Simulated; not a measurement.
# Re2Ru6, PBE: a self-consistent calculation at fixed positions

Program: an electronic-structure code (development build), plane waves with its own PAW datasets. The cell is a known structure type with other elements put in, at an estimated volume. It was generated, and needn't be a real material.

## Input

Lengths are in Å, energies in eV and positions fractional. Keys for the starting density, mixing and convergence are left out.

```yaml
crystal:
  lattice:
    - [3.73041596, 0.0, 0.0]
    - [0.0, 7.46083192, 0.0]
    - [0.0, 0.0, 3.73041596]
  atoms:
    - { symbol: Re, position: [0.0, 0.0, 0.0] }
    - { symbol: Re, position: [0.0, 0.5, 0.0] }
    - { symbol: Ru, position: [0.0, 0.25, 0.5] }
    - { symbol: Ru, position: [0.0, 0.75, 0.5] }
    - { symbol: Ru, position: [0.5, 0.0, 0.5] }
    - { symbol: Ru, position: [0.5, 0.5, 0.5] }
    - { symbol: Ru, position: [0.5, 0.25, 0.0] }
    - { symbol: Ru, position: [0.5, 0.75, 0.0] }
kpoints:
  mp_grid: { grid: [5, 3, 5], shift: [0.0, 0.0, 0.0] }
magnetization:
  spin_polarized: false
scf:
  occupations: { method: fermi_dirac }
hamiltonian:
  pseudopotentials: { kind: paw }
  xc: pbe
basis:
  ecutwfc: 420
```

## Result

- Free energy: -57007.1647 eV per cell, -7125.8956 eV per atom (its zero depends on the PAW datasets)
- Energy extrapolated to zero smearing: -57007.0613 eV per cell
- Valence electrons: 126
- k-points at the start of the run: 12
- Spin: not polarised

Electrons near each atom are the smooth valence density's integral over a sphere (radii in Å: Re 1.40, Ru 1.40). The spheres may overlap, only waves up to 11 Å⁻¹ are summed, and the values aren't ionic charges.

| Atom | Electrons |
|---|---|
| Re 1 | 14.07 |
| Re 2 | 14.07 |
| Ru 3 | 15.73 |
| Ru 4 | 15.73 |
| Ru 5 | 15.74 |
| Ru 6 | 15.74 |
| Ru 7 | 15.73 |
| Ru 8 | 15.73 |

Long-wave Fourier components of the smooth valence density, as its integral over the cell times exp(-iG·r), in electrons:

| h k l | d, Å | Re | Im |
|---|---|---|---|
| 0 0 1 | 3.730 | -2.83 | 0.00 |
| 0 2 0 | 3.730 | -2.83 | 0.00 |
| 1 0 0 | 3.730 | -2.83 | 0.00 |
| 0 2 1 | 2.638 | -2.86 | 0.00 |
| 0 2 -1 | 2.638 | -2.86 | 0.00 |
| 1 0 1 | 2.638 | -2.85 | 0.00 |
| 1 0 -1 | 2.638 | -2.85 | 0.00 |
| 1 2 0 | 2.638 | -2.86 | 0.00 |
| 1 -2 0 | 2.638 | -2.86 | 0.00 |
| 1 2 1 | 2.154 | 49.0 | 0.00 |
| 1 2 -1 | 2.154 | 49.0 | 0.00 |
| 1 -2 1 | 2.154 | 49.0 | 0.00 |
| 1 -2 -1 | 2.154 | 49.0 | 0.00 |
| 0 0 2 | 1.865 | 38.2 | 0.00 |

This state isn't known to be the ground state.
